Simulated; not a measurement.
# Ni2O5, PBE: a self-consistent calculation at fixed positions

Program: an electronic-structure code (development build), plane waves with its own PAW datasets. The cell is a known structure type with other elements put in, then strained and with its atoms displaced. It was generated, and needn't be a real material.

## Input

Lengths are in Å, energies in eV and positions fractional. Keys for the starting density, mixing and convergence are left out.

```yaml
crystal:
  lattice:
    - [2.37648, 2.142822, 0.037183]
    - [2.424271, -2.195963, -0.00074]
    - [1.64093, -0.063468, -5.194709]
  atoms:
    - { symbol: Ni, position: [0.194091, 0.270396, 0.729142] }
    - { symbol: Ni, position: [0.768216, 0.760522, 0.269122] }
    - { symbol: O, position: [0.339972, 0.987198, 0.090772] }
    - { symbol: O, position: [0.993593, 0.600459, 0.963378] }
    - { symbol: O, position: [0.752043, 0.403012, 0.650797] }
    - { symbol: O, position: [0.603112, 0.250837, 0.315305] }
    - { symbol: O, position: [0.195669, 0.816538, 0.509341] }
kpoints:
  mp_grid: { grid: [6, 6, 4], shift: [0.0, 0.5, 0.0] }
magnetization:
  spin_polarized: false
scf:
  occupations: { method: fermi_dirac, width: 0.0128 }
  lower_state_search: "off"
hamiltonian:
  pseudopotentials: { kind: paw }
  xc: pbe
basis:
  ecutwfc: 420
```

## Result

- Free energy: -14499.5077 eV per cell, -2071.3582 eV per atom (its zero depends on the PAW datasets)
- Energy extrapolated to zero smearing: -14499.5064 eV per cell
- Valence electrons: 66
- k-points at the start of the run: 72
- Spin: not polarised

Electrons near each atom are the smooth valence density's integral over a sphere (radii in Å: Ni 1.38, O 0.95). The spheres may overlap, only waves up to 11 Å⁻¹ are summed, and the values aren't ionic charges.

| Atom | Electrons |
|---|---|
| Ni 1 | 19.70 |
| Ni 2 | 19.68 |
| O 3 | 5.51 |
| O 4 | 5.54 |
| O 5 | 5.87 |
| O 6 | 5.71 |
| O 7 | 5.57 |

Long-wave Fourier components of the smooth valence density, as its integral over the cell times exp(-iG·r), in electrons:

| h k l | d, Å | Re | Im |
|---|---|---|---|
| 0 0 1 | 5.206 | -4.88 | -1.92 |
| 0 1 0 | 3.177 | -1.97 | 0.13 |
| 1 0 0 | 3.127 | 6.32 | 0.17 |
| 0 1 1 | 3.018 | 24.5 | -6.32 |
| 1 0 1 | 2.935 | 23.9 | 6.15 |
| 0 0 2 | 2.603 | -19.0 | -3.38 |
| 0 1 -1 | 2.484 | -21.1 | 9.37 |
| 1 0 -1 | 2.483 | -19.5 | -9.63 |
| 1 1 1 | 2.372 | 0.46 | 0.45 |
| 1 1 0 | 2.294 | -19.5 | -1.99 |
| 0 1 2 | 2.268 | -3.44 | 6.63 |
| 1 0 2 | 2.215 | -6.54 | -7.02 |
| 1 -1 0 | 2.169 | 10.3 | -7.50 |
| 1 1 2 | 2.045 | 9.90 | -0.52 |

This state isn't known to be the ground state.
